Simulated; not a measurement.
# In5IrYb, r2SCAN +U: a self-consistent calculation at fixed positions

Program: an electronic-structure code (development build), plane waves with its own PAW datasets. The cell is strained, with displaced atoms. It was generated, and needn't be a real material.

## Input

Lengths are in Å, energies in eV and positions fractional. Keys for the starting density, mixing and convergence are left out.

```yaml
crystal:
  lattice:
    - [4.54573, -0.030058, 0.058011]
    - [-0.030058, 4.514864, 0.040721]
    - [0.092952, 0.065248, 7.510473]
  atoms:
    - { symbol: In, position: [0.501443, 0.540662, 0.010678], spin: 0.0 }
    - { symbol: Ir, position: [0.035351, 0.03602, 0.468356], spin: 1.0 }
    - { symbol: In, position: [0.479156, 0.953281, 0.315574], spin: 0.0 }
    - { symbol: In, position: [0.975034, 0.472977, 0.285824], spin: 0.0 }
    - { symbol: In, position: [0.521005, 0.947524, 0.726229], spin: 0.0 }
    - { symbol: In, position: [0.956646, 0.495326, 0.708546], spin: 0.0 }
    - { symbol: Yb, position: [0.004535, 0.021595, 0.010591], spin: 1.0 }
kpoints:
  mp_grid: { grid: [4, 4, 3], shift: [0.0, 0.0, 0.5] }
magnetization:
  spin_polarized: true
scf:
  occupations: { method: gaussian, width: 0.0117 }
hamiltonian:
  pseudopotentials: { kind: paw }
  xc: r2scan
  hubbard:
    projectors: all-electron-ortho-atomic
    sites:
      - { species: Ir, l: d, u_eff: 2.18 }
      - { species: Yb, l: f, u_eff: 6.12 }
basis:
  ecutwfc: 500
```

## Result

- Free energy: -53812.6876 eV per cell, -7687.5268 eV per atom (its zero depends on the PAW datasets)
- Energy extrapolated to zero smearing: -53812.6875 eV per cell
- Valence electrons: 106
- k-points at the start of the run: 26
- Spin: collinear
- Total spin moment of the cell: about 0.1 μB

Electrons near each atom are the smooth valence density's integral over a sphere (radii in Å: In 1.40, Ir 1.40, Yb 1.40). The spheres may overlap, only waves up to 11 Å⁻¹ are summed, and the values aren't ionic charges. The spin moments are the program's own, from other spheres that don't overlap.

| Atom | Electrons | Spin moment, μB |
|---|---|---|
| In 1 | 11.61 | 0.00 |
| Ir 2 | 16.29 | 0.01 |
| In 3 | 11.76 | 0.00 |
| In 4 | 11.72 | 0.00 |
| In 5 | 11.53 | 0.00 |
| In 6 | 11.50 | 0.00 |
| Yb 7 | 22.24 | 0.00 |

Long-wave Fourier components of the smooth valence density, as the integral over the cell of the density times exp(-iG·r), in electrons:

| h k l | d, Å | Re | Im |
|---|---|---|---|
| 0 0 1 | 7.508 | 6.58 | -4.62 |
| 1 0 0 | 4.544 | 22.8 | 0.76 |
| 0 1 0 | 4.514 | 22.3 | 0.88 |
| 1 0 1 | 3.932 | -5.50 | -2.43 |
| 0 1 1 | 3.900 | -4.91 | -1.11 |
| 1 0 -1 | 3.845 | 2.28 | 5.60 |
| 0 1 -1 | 3.838 | -0.21 | 4.00 |
| 0 0 2 | 3.754 | 8.02 | 4.42 |
| 1 -1 0 | 3.225 | 4.69 | 6.91 |
| 1 1 0 | 3.181 | 3.89 | -19.2 |
| 1 -1 1 | 2.968 | 21.1 | -0.13 |
| 1 1 1 | 2.961 | 19.0 | -2.18 |
| 1 -1 -1 | 2.957 | 21.3 | 6.13 |
| 1 0 2 | 2.931 | 19.1 | -6.51 |

This state isn't known to be the ground state.
